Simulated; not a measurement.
# K4I3Br, PBE: a self-consistent calculation at fixed positions

Program: an electronic-structure code (development build), plane waves with its own PAW datasets. The cell is a known structure type with other elements put in, at an estimated volume. It was generated, and needn't be a real material.

## Input

Lengths are in Å, energies in eV and positions fractional. Keys for the starting density, mixing and convergence are left out.

```yaml
crystal:
  lattice:
    - [7.039473, 0.0, 0.0]
    - [0.0, 7.039473, 0.0]
    - [0.0, 0.0, 7.039473]
  atoms:
    - { symbol: K, position: [0.0, 0.0, 0.0] }
    - { symbol: K, position: [0.5, 0.5, 0.0] }
    - { symbol: K, position: [0.5, 0.0, 0.5] }
    - { symbol: K, position: [0.0, 0.5, 0.5] }
    - { symbol: I, position: [0.0, 0.5, 0.0] }
    - { symbol: I, position: [0.0, 0.0, 0.5] }
    - { symbol: I, position: [0.5, 0.0, 0.0] }
    - { symbol: Br, position: [0.5, 0.5, 0.5] }
kpoints:
  mp_grid: { grid: [3, 3, 3], shift: [0.0, 0.0, 0.0] }
magnetization:
  spin_polarized: false
scf:
  occupations: { method: fermi_dirac }
  lower_state_search: "off"
hamiltonian:
  pseudopotentials: { kind: paw }
  xc: pbe
basis:
  ecutwfc: 420
```

## Result

- Free energy: -31485.5034 eV per cell, -3935.6879 eV per atom (its zero depends on the PAW datasets)
- Energy extrapolated to zero smearing: -31485.5034 eV per cell
- Valence electrons: 94
- k-points at the start of the run: 4
- Spin: not polarised

Electrons near each atom are the smooth valence density's integral over a sphere (radii in Å: K 1.40, I 1.40, Br 1.40). The spheres may overlap, only waves up to 11 Å⁻¹ are summed, and the values aren't ionic charges.

| Atom | Electrons |
|---|---|
| K 1 | 7.83 |
| K 2 | 7.81 |
| K 3 | 7.81 |
| K 4 | 7.81 |
| I 5 | 15.16 |
| I 6 | 15.16 |
| I 7 | 15.16 |
| Br 8 | 6.08 |

Long-wave Fourier components of the smooth valence density, as its integral over the cell times exp(-iG·r), in electrons:

| h k l | d, Å | Re | Im |
|---|---|---|---|
| 0 0 1 | 7.040 | 9.25 | 0.00 |
| 0 1 0 | 7.040 | 9.25 | 0.00 |
| 1 0 0 | 7.040 | 9.25 | 0.00 |
| 0 1 1 | 4.978 | -8.65 | 0.00 |
| 0 1 -1 | 4.978 | -8.65 | 0.00 |
| 1 0 1 | 4.978 | -8.65 | 0.00 |
| 1 0 -1 | 4.978 | -8.65 | 0.00 |
| 1 1 0 | 4.978 | -8.65 | 0.00 |
| 1 -1 0 | 4.978 | -8.65 | 0.00 |
| 1 1 1 | 4.064 | -17.3 | 0.00 |
| 1 1 -1 | 4.064 | -17.3 | 0.00 |
| 1 -1 1 | 4.064 | -17.3 | 0.00 |
| 1 -1 -1 | 4.064 | -17.3 | 0.00 |
| 0 0 2 | 3.520 | 61.2 | 0.00 |

This state isn't known to be the ground state.
